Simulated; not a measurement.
# O8B4Ni2, a composed functional: a self-consistent calculation at fixed positions

Program: an electronic-structure code (development build), plane waves with its own PAW datasets. The cell is strained, with displaced atoms. It was generated, and needn't be a real material.

## Input

Lengths are in Å, energies in eV and positions fractional. Keys for the starting density, mixing and convergence are left out.

```yaml
crystal:
  lattice:
    - [4.585138, 2.776828, 0.018828]
    - [4.576809, -2.762883, -0.013747]
    - [1.375583, -0.022702, -4.175841]
  atoms:
    - { symbol: O, position: [0.506102, 0.776495, 0.027942] }
    - { symbol: O, position: [0.193993, 0.533571, 0.462402] }
    - { symbol: O, position: [0.535523, 0.23214, 0.97349] }
    - { symbol: O, position: [0.808315, 0.489466, 0.524283] }
    - { symbol: B, position: [0.935115, 0.691375, 0.377492] }
    - { symbol: B, position: [0.279174, 0.072784, 0.091147] }
    - { symbol: B, position: [0.075422, 0.315949, 0.617966] }
    - { symbol: B, position: [0.741896, 0.919074, 0.860998] }
    - { symbol: Ni, position: [0.354705, 0.66062, 0.728524] }
    - { symbol: Ni, position: [0.663184, 0.361008, 0.228306] }
    - { symbol: O, position: [0.947002, 0.751098, 0.050983] }
    - { symbol: O, position: [0.233356, 0.04124, 0.476955] }
    - { symbol: O, position: [0.066358, 0.20209, 0.922401] }
    - { symbol: O, position: [0.775259, 0.928134, 0.526242] }
kpoints:
  mp_grid: { grid: [4, 4, 4], shift: [0.0, 0.0, 0.5] }
magnetization:
  spin_polarized: false
scf:
  occupations: { method: fermi_dirac }
  lower_state_search: "off"
hamiltonian:
  pseudopotentials: { kind: paw }
  xc:
    exchange: { pbe: { weight: 1.0, kappa: 1.084, mu: 0.1958 } }
    correlation: pbe
basis:
  ecutwfc: 420
```

## Result

- Free energy: -16818.3725 eV per cell, -1201.3123 eV per atom (its zero depends on the PAW datasets)
- Energy extrapolated to zero smearing: -16818.2142 eV per cell
- Valence electrons: 96
- k-points at the start of the run: 32
- Spin: not polarised

Electrons near each atom are the smooth valence density's integral over a sphere (radii in Å: O 0.95, B 1.15, Ni 1.38). The spheres may overlap, only waves up to 11 Å⁻¹ are summed, and the values aren't ionic charges.

| Atom | Electrons |
|---|---|
| O 1 | 5.84 |
| O 2 | 6.07 |
| O 3 | 5.74 |
| O 4 | 6.06 |
| B 5 | 6.45 |
| B 6 | 4.46 |
| B 7 | 5.86 |
| B 8 | 4.72 |
| Ni 9 | 17.76 |
| Ni 10 | 17.81 |
| O 11 | 6.12 |
| O 12 | 5.86 |
| O 13 | 6.20 |
| O 14 | 6.05 |

Long-wave Fourier components of the smooth valence density, as its integral over the cell times exp(-iG·r), in electrons:

| h k l | d, Å | Re | Im |
|---|---|---|---|
| 1 0 0 | 4.687 | -10.1 | 1.84 |
| 0 1 0 | 4.659 | -13.9 | 3.35 |
| 1 1 0 | 4.352 | 18.4 | -3.69 |
| 0 0 1 | 4.176 | -0.76 | 0.77 |
| 1 1 1 | 3.633 | 3.73 | 0.14 |
| 0 1 1 | 3.426 | -11.5 | -1.41 |
| 1 0 1 | 3.397 | 12.8 | 3.31 |
| 1 0 -1 | 2.899 | -25.8 | 4.30 |
| 0 1 -1 | 2.868 | 20.4 | -6.40 |
| 1 -1 0 | 2.770 | -5.65 | -1.52 |
| 1 1 -1 | 2.631 | 0.48 | -0.34 |
| 2 1 0 | 2.577 | -22.6 | 1.65 |
| 1 2 0 | 2.563 | -20.9 | -1.30 |
| 1 2 1 | 2.524 | -20.7 | -2.19 |

This state isn't known to be the ground state.
